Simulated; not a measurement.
# Cu2As2Ag7, PBE: a self-consistent calculation at fixed positions

Program: an electronic-structure code (development build), plane waves with its own PAW datasets. The cell is a known structure type with other elements put in, at an estimated volume. It was generated, and needn't be a real material.

## Input

Lengths are in Å, energies in eV and positions fractional. Keys for the starting density, mixing and convergence are left out.

```yaml
crystal:
  lattice:
    - [4.22489, 4.926588, 0.0]
    - [4.22489, -4.926588, 0.0]
    - [2.000834, 0.0, -5.436334]
  atoms:
    - { symbol: Cu, position: [0.314, 0.686, 0.5] }
    - { symbol: Cu, position: [0.686, 0.314, 0.5] }
    - { symbol: As, position: [0.204, 0.204, 0.095] }
    - { symbol: As, position: [0.796, 0.796, 0.905] }
    - { symbol: Ag, position: [0.0, 0.0, 0.0] }
    - { symbol: Ag, position: [0.397, 0.397, 0.762] }
    - { symbol: Ag, position: [0.603, 0.603, 0.238] }
    - { symbol: Ag, position: [0.39, 0.06, 0.303] }
    - { symbol: Ag, position: [0.94, 0.61, 0.697] }
    - { symbol: Ag, position: [0.61, 0.94, 0.697] }
    - { symbol: Ag, position: [0.06, 0.39, 0.303] }
kpoints:
  mp_grid: { grid: [3, 3, 4], shift: [0.0, 0.0, 0.5] }
magnetization:
  spin_polarized: false
scf:
  occupations: { method: cold, width: 0.0115 }
  lower_state_search: "off"
hamiltonian:
  pseudopotentials: { kind: paw }
  xc: pbe
basis:
  ecutwfc: 420
```

## Result

- Free energy: -76078.3164 eV per cell, -6916.2106 eV per atom (its zero depends on the PAW datasets)
- Energy extrapolated to zero smearing: -76078.3162 eV per cell
- Valence electrons: 201
- k-points at the start of the run: 12
- Spin: not polarised

Electrons near each atom are the smooth valence density's integral over a sphere (radii in Å: Cu 1.40, As 1.40, Ag 1.40). The spheres may overlap, only waves up to 11 Å⁻¹ are summed, and the values aren't ionic charges.

| Atom | Electrons |
|---|---|
| Cu 1 | 18.85 |
| Cu 2 | 18.85 |
| As 3 | 16.43 |
| As 4 | 16.43 |
| Ag 5 | 19.09 |
| Ag 6 | 18.56 |
| Ag 7 | 18.56 |
| Ag 8 | 18.41 |
| Ag 9 | 18.41 |
| Ag 10 | 18.41 |
| Ag 11 | 18.41 |

Long-wave Fourier components of the smooth valence density, as its integral over the cell times exp(-iG·r), in electrons:

| h k l | d, Å | Re | Im |
|---|---|---|---|
| 0 1 0 | 6.178 | -10.9 | 0.00 |
| 1 0 0 | 6.178 | -10.9 | 0.00 |
| 0 0 1 | 5.436 | -15.7 | 0.00 |
| 1 -1 0 | 4.927 | 19.1 | 0.00 |
| 0 1 1 | 4.766 | 6.82 | 0.00 |
| 1 0 1 | 4.766 | 6.82 | 0.00 |
| 1 1 0 | 3.965 | -20.7 | 0.00 |
| 1 1 1 | 3.910 | -67.3 | 0.00 |
| 1 -1 1 | 3.651 | 65.7 | 0.00 |
| 1 -1 -1 | 3.651 | 65.7 | 0.00 |
| 0 1 -1 | 3.626 | 50.5 | 0.00 |
| 1 0 -1 | 3.626 | 50.5 | 0.00 |
| 0 2 0 | 3.089 | 5.61 | 0.00 |
| 2 0 0 | 3.089 | 5.61 | 0.00 |

This state isn't known to be the ground state.
